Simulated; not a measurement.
# Pd2H8Rb4, PBE: a self-consistent calculation at fixed positions

Program: an electronic-structure code (development build), plane waves with its own PAW datasets. The cell matches entry 1539873 of the Crystallography Open Database, at 0.997 times its volume per atom.

## Input

Lengths are in Å, energies in eV and positions fractional. Keys for the starting density, mixing and convergence are left out.

```yaml
crystal:
  lattice:
    - [5.820988, 0.0, 0.0]
    - [0.0, 5.820988, 0.0]
    - [0.0, 0.0, 8.486235]
  atoms:
    - { symbol: Pd, position: [0.0, 0.0, 0.0] }
    - { symbol: Pd, position: [0.5, 0.5, 0.5] }
    - { symbol: H, position: [0.2023, 0.2023, 0.0] }
    - { symbol: H, position: [0.2977, 0.7023, 0.5] }
    - { symbol: H, position: [0.7977, 0.7977, 0.0] }
    - { symbol: H, position: [0.7023, 0.2977, 0.5] }
    - { symbol: H, position: [0.0, 0.0, 0.1971] }
    - { symbol: H, position: [0.5, 0.5, 0.6971] }
    - { symbol: H, position: [0.5, 0.5, 0.3029] }
    - { symbol: H, position: [0.0, 0.0, 0.8029] }
    - { symbol: Rb, position: [0.0, 0.5, 0.25] }
    - { symbol: Rb, position: [0.0, 0.5, 0.75] }
    - { symbol: Rb, position: [0.5, 0.0, 0.25] }
    - { symbol: Rb, position: [0.5, 0.0, 0.75] }
kpoints:
  mp_grid: { grid: [3, 3, 2], shift: [0.5, 0.5, 0.0] }
magnetization:
  spin_polarized: false
scf:
  occupations: { method: fermi_dirac }
  lower_state_search: "off"
hamiltonian:
  pseudopotentials: { kind: paw }
  xc: pbe
basis:
  ecutwfc: 420
```

## Result

- Free energy: -27146.0163 eV per cell, -1939.0012 eV per atom (its zero depends on the PAW datasets)
- Energy extrapolated to zero smearing: -27146.0163 eV per cell
- Valence electrons: 80
- k-points at the start of the run: 6
- Spin: not polarised

Electrons near each atom are the smooth valence density's integral over a sphere (radii in Å: Pd 1.40, H 0.66, Rb 1.40). The spheres may overlap, only waves up to 11 Å⁻¹ are summed, and the values aren't ionic charges.

| Atom | Electrons |
|---|---|
| Pd 1 | 17.63 |
| Pd 2 | 17.63 |
| H 3 | 0.67 |
| H 4 | 0.67 |
| H 5 | 0.67 |
| H 6 | 0.67 |
| H 7 | 0.67 |
| H 8 | 0.67 |
| H 9 | 0.67 |
| H 10 | 0.67 |
| Rb 11 | 7.47 |
| Rb 12 | 7.47 |
| Rb 13 | 7.47 |
| Rb 14 | 7.47 |

Long-wave Fourier components of the smooth valence density, as its integral over the cell times exp(-iG·r), in electrons:

| h k l | d, Å | Re | Im |
|---|---|---|---|
| 0 1 1 | 4.800 | 32.6 | 0.00 |
| 0 1 -1 | 4.800 | 32.6 | 0.00 |
| 1 0 1 | 4.800 | 32.6 | 0.00 |
| 1 0 -1 | 4.800 | 32.6 | 0.00 |
| 0 0 2 | 4.243 | 5.91 | 0.00 |
| 1 1 0 | 4.116 | 9.28 | 0.00 |
| 1 -1 0 | 4.116 | 9.28 | 0.00 |
| 1 1 1 | 3.703 | -3.20 | 0.00 |
| 1 1 -1 | 3.703 | -3.20 | 0.00 |
| 1 -1 1 | 3.703 | 3.20 | 0.00 |
| 1 -1 -1 | 3.703 | 3.20 | 0.00 |
| 1 1 2 | 2.954 | 37.2 | 0.00 |
| 1 1 -2 | 2.954 | 37.2 | 0.00 |
| 1 -1 2 | 2.954 | 37.2 | 0.00 |

This state isn't known to be the ground state.
